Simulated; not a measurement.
# Os4Se8, r2SCAN: a self-consistent calculation at fixed positions

Program: an electronic-structure code (development build), plane waves with its own PAW datasets. The cell is a slab in vacuum. It was generated, and needn't be a real material.

## Input

Lengths are in Å, energies in eV and positions fractional. Keys for the starting density, mixing and convergence are left out.

```yaml
crystal:
  lattice:
    - [8.291749, 0.0, 0.0]
    - [0.027706, 5.86663, 0.0]
    - [0.0, 0.0, 20.09306027]
  atoms:
    - { symbol: Os, position: [0.445122, 0.002641, 0.57565306] }
    - { symbol: Os, position: [0.957815, 0.977289, 0.57451185] }
    - { symbol: Os, position: [0.695349, 0.486765, 0.47381231] }
    - { symbol: Os, position: [0.201152, 0.507049, 0.47360119] }
    - { symbol: Se, position: [0.812014, 0.362719, 0.57696837] }
    - { symbol: Se, position: [0.43421, 0.607444, 0.52873676] }
    - { symbol: Se, position: [0.198712, 0.1329, 0.52795879] }
    - { symbol: Se, position: [0.815859, 0.876924, 0.47445782] }
    - { symbol: Se, position: [0.061663, 0.621456, 0.57326248] }
    - { symbol: Se, position: [0.933263, 0.357686, 0.42303163] }
    - { symbol: Se, position: [0.20038, 0.881526, 0.42619382] }
    - { symbol: Se, position: [0.555113, 0.104517, 0.4691503] }
kpoints:
  mp_grid: { grid: [2, 3, 1], shift: [0.0, 0.5, 0.0] }
magnetization:
  spin_polarized: false
scf:
  occupations: { method: fermi_dirac }
  lower_state_search: "off"
hamiltonian:
  pseudopotentials: { kind: paw }
  xc: r2scan
efield:
  axis: 3
  dipole_correction: true
  amplitude: -0.187
basis:
  ecutwfc: 500
```

## Result

- Free energy: -89407.0740 eV per cell, -7450.5895 eV per atom (its zero depends on the PAW datasets)
- Energy extrapolated to zero smearing: -89406.9333 eV per cell
- Valence electrons: 192
- k-points at the start of the run: 4
- Spin: not polarised

Electrons near each atom are the smooth valence density's integral over a sphere (radii in Å: Os 1.40, Se 1.40). The spheres may overlap, only waves up to 11 Å⁻¹ are summed, and the values aren't ionic charges.

| Atom | Electrons |
|---|---|
| Os 1 | 14.77 |
| Os 2 | 15.03 |
| Os 3 | 14.96 |
| Os 4 | 15.06 |
| Se 5 | 15.12 |
| Se 6 | 15.33 |
| Se 7 | 15.41 |
| Se 8 | 15.12 |
| Se 9 | 15.37 |
| Se 10 | 15.09 |
| Se 11 | 15.03 |
| Se 12 | 15.11 |

Long-wave Fourier components of the smooth valence density, as the integral over the cell of the density times exp(-iG·r), in electrons:

| h k l | d, Å | Re | Im |
|---|---|---|---|
| 0 0 1 | 20.093 | -178 | 9.15 |
| 0 0 2 | 10.046 | 140 | -14.7 |
| 1 0 0 | 8.292 | 20.9 | -2.67 |
| 1 0 1 | 7.665 | -17.1 | 3.27 |
| 1 0 -1 | 7.665 | -16.6 | 2.04 |
| 0 0 3 | 6.698 | -88.3 | 14.6 |
| 1 0 2 | 6.395 | 5.37 | -3.77 |
| 1 0 -2 | 6.395 | 6.85 | -1.38 |
| 0 1 0 | 5.867 | 1.72 | -1.60 |
| 0 1 1 | 5.631 | -1.80 | 4.15 |
| 0 1 -1 | 5.631 | -0.04 | -1.69 |
| 1 0 3 | 5.210 | 11.7 | 3.97 |
| 1 0 -3 | 5.210 | 4.03 | 0.60 |
| 0 1 2 | 5.066 | 0.35 | -5.08 |

This state isn't known to be the ground state.
